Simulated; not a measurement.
# CsHgF3, PBE: a self-consistent calculation at fixed positions

Program: an electronic-structure code (development build), plane waves with its own PAW datasets. The cell is a known structure type with other elements put in, then strained and with its atoms displaced. It was generated, and needn't be a real material.

## Input

Lengths are in Å, energies in eV and positions fractional. Keys for the starting density, mixing and convergence are left out.

```yaml
crystal:
  lattice:
    - [4.857617, 0.003611, 0.003151]
    - [0.003611, 4.824854, -0.011128]
    - [0.003151, -0.011128, 4.828715]
  atoms:
    - { symbol: Cs, position: [0.017618, 0.012972, 0.986506] }
    - { symbol: Hg, position: [0.515421, 0.490213, 0.494757] }
    - { symbol: F, position: [0.00298, 0.493595, 0.509699] }
    - { symbol: F, position: [0.506914, 0.002145, 0.496578] }
    - { symbol: F, position: [0.513218, 0.499938, 0.991538] }
kpoints:
  mp_grid: { grid: [4, 4, 4], shift: [0.5, 0.0, 0.5] }
magnetization:
  spin_polarized: false
scf:
  occupations: { method: fermi_dirac }
  lower_state_search: "off"
hamiltonian:
  pseudopotentials: { kind: paw }
  xc: pbe
basis:
  ecutwfc: 420
```

## Result

- Free energy: -21910.7354 eV per cell, -4382.1471 eV per atom (its zero depends on the PAW datasets)
- Energy extrapolated to zero smearing: -21910.7351 eV per cell
- Valence electrons: 50
- k-points at the start of the run: 32
- Spin: not polarised

Electrons near each atom are the smooth valence density's integral over a sphere (radii in Å: Cs 1.40, Hg 1.40, F 0.96). The spheres may overlap, only waves up to 11 Å⁻¹ are summed, and the values aren't ionic charges.

| Atom | Electrons |
|---|---|
| Cs 1 | 6.68 |
| Hg 2 | 18.23 |
| F 3 | 6.61 |
| F 4 | 6.62 |
| F 5 | 6.61 |

Long-wave Fourier components of the smooth valence density, as the integral over the cell of the density times exp(-iG·r), in electrons:

| h k l | d, Å | Re | Im |
|---|---|---|---|
| 1 0 0 | 4.858 | -17.0 | 1.65 |
| 0 0 1 | 4.829 | -17.1 | 0.55 |
| 0 1 0 | 4.825 | -17.1 | -1.80 |
| 1 0 1 | 3.427 | 11.6 | -0.45 |
| 1 1 0 | 3.426 | 11.5 | -1.49 |
| 1 0 -1 | 3.422 | 11.4 | -2.34 |
| 0 1 -1 | 3.421 | 11.5 | 0.87 |
| 1 -1 0 | 3.421 | 11.4 | -2.23 |
| 0 1 1 | 3.405 | 11.5 | 0.82 |
| 1 1 -1 | 2.797 | 6.51 | -0.59 |
| 1 -1 1 | 2.797 | 6.71 | 0.77 |
| 1 1 1 | 2.791 | 6.62 | -0.80 |
| 1 -1 -1 | 2.786 | 6.78 | 0.96 |
| 2 0 0 | 2.429 | 25.9 | -3.72 |

This state isn't known to be the ground state.
